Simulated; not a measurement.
# PrSi2Ag2, PBE: a self-consistent calculation at fixed positions

Program: an electronic-structure code (development build), plane waves with its own PAW datasets. The cell is a slab in vacuum. It was generated, and needn't be a real material.

## Input

Lengths are in Å, energies in eV and positions fractional. Keys for the starting density, mixing and convergence are left out.

```yaml
crystal:
  lattice:
    - [4.323851, 0.0, 0.0]
    - [-0.017693, -4.34867, 0.0]
    - [0.0, 0.0, 17.842096]
  atoms:
    - { symbol: Pr, position: [0.328795, 0.66081, 0.202758] }
    - { symbol: Si, position: [0.823231, 0.151964, 0.27759] }
    - { symbol: Si, position: [0.78567, 0.200957, 0.149288] }
    - { symbol: Ag, position: [0.358903, 0.164512, 0.033343] }
    - { symbol: Ag, position: [0.775029, 0.708, 0.04526] }
kpoints:
  mp_grid: { grid: [4, 4, 1], shift: [0.5, 0.0, 0.0] }
magnetization:
  spin_polarized: false
scf:
  occupations: { method: fermi_dirac }
  lower_state_search: "off"
hamiltonian:
  pseudopotentials: { kind: paw }
  xc: pbe
basis:
  ecutwfc: 420
```

## Result

- Free energy: -23385.4394 eV per cell, -4677.0879 eV per atom (its zero depends on the PAW datasets)
- Energy extrapolated to zero smearing: -23385.1871 eV per cell
- Valence electrons: 59
- k-points at the start of the run: 8
- Spin: not polarised

Electrons near each atom are the smooth valence density's integral over a sphere (radii in Å: Pr 1.40, Si 1.40, Ag 1.40). The spheres may overlap, only waves up to 11 Å⁻¹ are summed, and the values aren't ionic charges.

| Atom | Electrons |
|---|---|
| Pr 1 | 10.32 |
| Si 2 | 3.05 |
| Si 3 | 3.25 |
| Ag 4 | 17.91 |
| Ag 5 | 17.95 |

Long-wave Fourier components of the smooth valence density, as its integral over the cell times exp(-iG·r), in electrons:

| h k l | d, Å | Re | Im |
|---|---|---|---|
| 0 0 1 | 17.842 | 41.6 | -28.1 |
| 0 0 2 | 8.921 | 17.8 | -25.7 |
| 0 0 3 | 5.947 | 15.6 | -14.8 |
| 0 0 4 | 4.460 | 20.0 | -17.9 |
| 0 1 0 | 4.349 | 1.44 | 4.72 |
| 1 0 0 | 4.324 | -9.80 | 0.19 |
| 0 1 1 | 4.225 | 7.29 | 4.30 |
| 0 1 -1 | 4.225 | -1.83 | 0.59 |
| 1 0 1 | 4.202 | -9.59 | 5.40 |
| 1 0 -1 | 4.202 | -6.74 | -1.99 |
| 0 1 2 | 3.909 | 10.6 | -1.72 |
| 0 1 -2 | 3.909 | 0.89 | -3.89 |
| 1 0 2 | 3.891 | -3.88 | 9.57 |
| 1 0 -2 | 3.891 | -5.20 | 0.63 |

This state isn't known to be the ground state.
